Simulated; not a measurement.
# Yb4Ge8Li4, PBE: a self-consistent calculation at fixed positions

Program: an electronic-structure code (development build), plane waves with its own PAW datasets. The cell is strained, with displaced atoms. It was generated, and needn't be a real material.

## Input

Lengths are in Å, energies in eV and positions fractional. Keys for the starting density, mixing and convergence are left out.

```yaml
crystal:
  lattice:
    - [8.134838, -0.217118, 0.021329]
    - [-0.106177, 3.887886, -0.014725]
    - [0.028274, -0.039916, 10.385728]
  atoms:
    - { symbol: Yb, position: [0.135847, 0.244296, 0.352152] }
    - { symbol: Yb, position: [0.350241, 0.766838, 0.877862] }
    - { symbol: Yb, position: [0.611096, 0.237633, 0.130758] }
    - { symbol: Yb, position: [0.868727, 0.738888, 0.636202] }
    - { symbol: Ge, position: [0.140156, 0.222678, 0.669462] }
    - { symbol: Ge, position: [0.358449, 0.760437, 0.177581] }
    - { symbol: Ge, position: [0.651191, 0.292178, 0.821218] }
    - { symbol: Ge, position: [0.829508, 0.736222, 0.3201] }
    - { symbol: Ge, position: [0.24329, 0.248407, 0.061201] }
    - { symbol: Ge, position: [0.26267, 0.719587, 0.569109] }
    - { symbol: Ge, position: [0.735895, 0.267219, 0.435723] }
    - { symbol: Ge, position: [0.759708, 0.731807, 0.92172] }
    - { symbol: Li, position: [0.504815, 0.247067, 0.624204] }
    - { symbol: Li, position: [0.996483, 0.782537, 0.113326] }
    - { symbol: Li, position: [0.994276, 0.251182, 0.881946] }
    - { symbol: Li, position: [0.502777, 0.734045, 0.392244] }
kpoints:
  mp_grid: { grid: [3, 5, 2], shift: [0.5, 0.0, 0.0] }
magnetization:
  spin_polarized: false
scf:
  occupations: { method: fermi_dirac }
  lower_state_search: "off"
hamiltonian:
  pseudopotentials: { kind: paw }
  xc: pbe
basis:
  ecutwfc: 420
```

## Result

- Free energy: -90365.9025 eV per cell, -5647.8689 eV per atom (its zero depends on the PAW datasets)
- Energy extrapolated to zero smearing: -90365.6608 eV per cell
- Valence electrons: 220
- k-points at the start of the run: 16
- Spin: not polarised

Electrons near each atom are the smooth valence density's integral over a sphere (radii in Å: Yb 1.40, Ge 1.40, Li 1.40). The spheres may overlap, only waves up to 11 Å⁻¹ are summed, and the values aren't ionic charges.

| Atom | Electrons |
|---|---|
| Yb 1 | 21.99 |
| Yb 2 | 22.01 |
| Yb 3 | 22.05 |
| Yb 4 | 22.03 |
| Ge 5 | 13.12 |
| Ge 6 | 13.14 |
| Ge 7 | 13.23 |
| Ge 8 | 13.10 |
| Ge 9 | 13.14 |
| Ge 10 | 13.07 |
| Ge 11 | 13.12 |
| Ge 12 | 13.24 |
| Li 13 | 2.76 |
| Li 14 | 2.73 |
| Li 15 | 2.75 |
| Li 16 | 2.79 |

Long-wave Fourier components of the smooth valence density, as its integral over the cell times exp(-iG·r), in electrons:

| h k l | d, Å | Re | Im |
|---|---|---|---|
| 0 0 1 | 10.385 | 2.62 | -0.32 |
| 1 0 0 | 8.126 | -2.57 | -1.99 |
| 1 0 1 | 6.415 | -43.8 | 0.78 |
| 1 0 -1 | 6.384 | -38.3 | -9.51 |
| 0 0 2 | 5.193 | -5.89 | -0.55 |
| 1 0 2 | 4.386 | -11.8 | -1.37 |
| 1 0 -2 | 4.366 | 3.51 | -4.24 |
| 2 0 0 | 4.063 | -56.3 | -1.43 |
| 0 1 0 | 3.884 | -2.55 | 0.14 |
| 2 0 1 | 3.790 | -18.6 | -2.63 |
| 2 0 -1 | 3.777 | 21.7 | 5.65 |
| 0 1 -1 | 3.647 | 31.8 | 3.07 |
| 0 1 1 | 3.629 | -24.2 | -3.02 |
| 1 -1 0 | 3.580 | 1.80 | -9.07 |

This state isn't known to be the ground state.
